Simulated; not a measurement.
# Se2Th2, LDA: a self-consistent calculation at fixed positions

Program: an electronic-structure code (development build), plane waves with its own PAW datasets. The cell is strained, with displaced atoms. It was generated, and needn't be a real material.

## Input

Lengths are in Å, energies in eV and positions fractional. Keys for the starting density, mixing and convergence are left out.

```yaml
crystal:
  lattice:
    - [-3.041668, 5.999188, 2.710798]
    - [3.007208, -0.104007, 2.884352]
    - [3.041483, 3.068643, -0.138282]
  atoms:
    - { symbol: Se, position: [0.263968, 0.745247, 0.445493] }
    - { symbol: Se, position: [0.773768, 0.265444, 0.50565] }
    - { symbol: Th, position: [0.980447, 0.971251, 0.980127] }
    - { symbol: Th, position: [0.504938, 0.546479, 0.021725] }
kpoints:
  mp_grid: { grid: [3, 5, 5], shift: [0.0, 0.0, 0.0] }
magnetization:
  spin_polarized: false
scf:
  occupations: { method: fermi_dirac }
  lower_state_search: "off"
hamiltonian:
  pseudopotentials: { kind: paw }
  xc: lda
basis:
  ecutwfc: 420
```

## Result

- Free energy: -36516.5575 eV per cell, -9129.1394 eV per atom (its zero depends on the PAW datasets)
- Energy extrapolated to zero smearing: -36516.4970 eV per cell
- Valence electrons: 56
- k-points at the start of the run: 38
- Spin: not polarised

Electrons near each atom are the smooth valence density's integral over a sphere (radii in Å: Se 1.40, Th 1.40). The spheres may overlap, only waves up to 11 Å⁻¹ are summed, and the values aren't ionic charges.

| Atom | Electrons |
|---|---|
| Se 1 | 15.28 |
| Se 2 | 15.37 |
| Th 3 | 8.65 |
| Th 4 | 8.64 |

Long-wave Fourier components of the smooth valence density, as the integral over the cell of the density times exp(-iG·r), in electrons:

| h k l | d, Å | Re | Im |
|---|---|---|---|
| 1 0 0 | 6.774 | 0.83 | 1.36 |
| 1 0 1 | 3.755 | -5.49 | 2.20 |
| 0 1 1 | 3.607 | 6.29 | 4.61 |
| 0 1 0 | 3.585 | -1.39 | 2.58 |
| 0 0 1 | 3.576 | -13.1 | -3.72 |
| 1 -1 0 | 3.522 | -13.8 | 3.10 |
| 2 0 0 | 3.387 | -13.4 | 6.43 |
| 1 1 1 | 3.359 | -14.0 | -0.18 |
| 2 0 1 | 3.054 | 28.8 | -1.13 |
| 1 -1 -1 | 3.033 | 28.2 | -4.25 |
| 1 1 0 | 2.904 | 27.6 | -3.28 |
| 2 -1 0 | 2.806 | 0.13 | -0.56 |
| 1 0 -1 | 2.784 | 3.21 | -1.24 |
| 2 1 1 | 2.636 | -6.26 | 3.60 |

This state isn't known to be the ground state.
